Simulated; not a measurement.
# I3RbGe, a composed functional: a self-consistent calculation at fixed positions

Program: an electronic-structure code (development build), plane waves with its own PAW datasets. The cell is a crystal's, with a point defect. It was generated, and needn't be a real material.

## Input

Lengths are in Å, energies in eV and positions fractional. Keys for the starting density, mixing and convergence are left out.

```yaml
crystal:
  lattice:
    - [5.965081, 0.00141, -0.006813]
    - [0.00141, 5.949539, -0.003756]
    - [-0.006813, -0.003756, 5.985342]
  atoms:
    - { symbol: I, position: [0.007464, 0.984875, 0.003001] }
    - { symbol: Rb, position: [0.530608, 0.498247, 0.497906] }
    - { symbol: Ge, position: [0.500874, 0.987029, 0.005336] }
    - { symbol: I, position: [0.007994, 0.474043, 0.998235] }
    - { symbol: I, position: [0.994333, 0.994846, 0.511304] }
kpoints:
  mp_grid: { grid: [3, 3, 3], shift: [0.0, 0.5, 0.5] }
magnetization:
  spin_polarized: false
scf:
  occupations: { method: methfessel_paxton, width: 0.1531 }
  lower_state_search: "off"
hamiltonian:
  pseudopotentials: { kind: paw }
  xc: { exchange: r2scan, correlation: pbesol }
basis:
  ecutwfc: 500
```

## Result

- Free energy: -30204.8922 eV per cell, -6040.9784 eV per atom (its zero depends on the PAW datasets)
- Energy extrapolated to zero smearing: -30204.8910 eV per cell
- Valence electrons: 74
- k-points at the start of the run: 14
- Spin: not polarised

Electrons near each atom are the smooth valence density's integral over a sphere (radii in Å: I 1.40, Rb 1.40, Ge 1.40). The spheres may overlap, only waves up to 11 Å⁻¹ are summed, and the values aren't ionic charges.

| Atom | Electrons |
|---|---|
| I 1 | 15.03 |
| Rb 2 | 7.46 |
| Ge 3 | 12.49 |
| I 4 | 15.09 |
| I 5 | 15.11 |

Long-wave Fourier components of the smooth valence density, as the integral over the cell of the density times exp(-iG·r), in electrons:

| h k l | d, Å | Re | Im |
|---|---|---|---|
| 0 0 1 | 5.985 | 20.0 | 0.41 |
| 1 0 0 | 5.965 | 24.2 | 0.52 |
| 0 1 0 | 5.949 | 20.1 | 0.42 |
| 1 0 -1 | 4.230 | 6.89 | -4.02 |
| 0 1 -1 | 4.222 | 4.07 | -0.53 |
| 1 0 1 | 4.220 | 6.84 | -1.48 |
| 0 1 1 | 4.217 | 4.17 | -0.08 |
| 1 1 0 | 4.213 | 6.96 | -1.88 |
| 1 -1 0 | 4.211 | 7.06 | 0.77 |
| 1 1 -1 | 3.449 | -26.3 | -2.16 |
| 1 -1 -1 | 3.445 | -26.2 | 1.88 |
| 1 -1 1 | 3.443 | -26.3 | 3.39 |
| 1 1 1 | 3.441 | -26.4 | -0.67 |
| 0 0 2 | 2.993 | 43.8 | -2.13 |

This state isn't known to be the ground state.
